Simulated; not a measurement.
# Bi4Sr4S4, r2SCAN: a self-consistent calculation at fixed positions

Program: an electronic-structure code (development build), plane waves with its own PAW datasets. The cell is a known structure type with other elements put in, at an estimated volume. It was generated, and needn't be a real material.

## Input

Lengths are in Å, energies in eV and positions fractional. Keys for the starting density, mixing and convergence are left out.

```yaml
crystal:
  lattice:
    - [8.036035, 0.0, 0.0]
    - [0.0, 9.641342, 0.0]
    - [0.0, 0.0, 3.932528]
  atoms:
    - { symbol: Bi, position: [0.13, 0.127, 0.25] }
    - { symbol: Bi, position: [0.87, 0.873, 0.75] }
    - { symbol: Bi, position: [0.63, 0.373, 0.25] }
    - { symbol: Bi, position: [0.37, 0.627, 0.75] }
    - { symbol: Sr, position: [0.48, 0.82, 0.25] }
    - { symbol: Sr, position: [0.52, 0.18, 0.75] }
    - { symbol: Sr, position: [0.98, 0.68, 0.25] }
    - { symbol: Sr, position: [0.02, 0.32, 0.75] }
    - { symbol: S, position: [0.825, 0.04, 0.25] }
    - { symbol: S, position: [0.175, 0.96, 0.75] }
    - { symbol: S, position: [0.325, 0.46, 0.25] }
    - { symbol: S, position: [0.675, 0.54, 0.75] }
kpoints:
  mp_grid: { grid: [3, 2, 5], shift: [0.0, 0.5, 0.0] }
magnetization:
  spin_polarized: false
scf:
  occupations: { method: gaussian, width: 0.0107 }
  lower_state_search: "off"
hamiltonian:
  pseudopotentials: { kind: paw }
  xc: r2scan
basis:
  ecutwfc: 500
```

## Result

- Free energy: -67484.3581 eV per cell, -5623.6965 eV per atom (its zero depends on the PAW datasets)
- Energy extrapolated to zero smearing: -67484.3566 eV per cell
- Valence electrons: 124
- k-points at the start of the run: 6
- Spin: not polarised

Electrons near each atom are the smooth valence density's integral over a sphere (radii in Å: Bi 1.40, Sr 1.40, S 1.32). The spheres may overlap, only waves up to 11 Å⁻¹ are summed, and the values aren't ionic charges.

| Atom | Electrons |
|---|---|
| Bi 1 | 13.15 |
| Bi 2 | 13.15 |
| Bi 3 | 13.15 |
| Bi 4 | 13.15 |
| Sr 5 | 8.18 |
| Sr 6 | 8.18 |
| Sr 7 | 8.18 |
| Sr 8 | 8.18 |
| S 9 | 5.43 |
| S 10 | 5.43 |
| S 11 | 5.43 |
| S 12 | 5.43 |

Long-wave Fourier components of the smooth valence density, as its integral over the cell times exp(-iG·r), in electrons:

| h k l | d, Å | Re | Im |
|---|---|---|---|
| 1 1 0 | 6.173 | 19.4 | 0.00 |
| 1 -1 0 | 6.173 | 19.4 | 0.00 |
| 0 2 0 | 4.821 | -3.94 | 0.00 |
| 1 2 0 | 4.134 | -21.4 | 0.00 |
| 1 -2 0 | 4.134 | 21.4 | 0.00 |
| 2 0 0 | 4.018 | 12.2 | 0.00 |
| 2 1 0 | 3.709 | -29.9 | 0.00 |
| 2 -1 0 | 3.709 | 29.9 | 0.00 |
| 0 1 1 | 3.641 | -10.6 | 0.00 |
| 0 1 -1 | 3.641 | 10.6 | 0.00 |
| 1 1 1 | 3.317 | -8.25 | 0.00 |
| 1 1 -1 | 3.317 | 8.25 | 0.00 |
| 1 -1 1 | 3.317 | -8.25 | 0.00 |
| 1 -1 -1 | 3.317 | 8.25 | 0.00 |

This state isn't known to be the ground state.
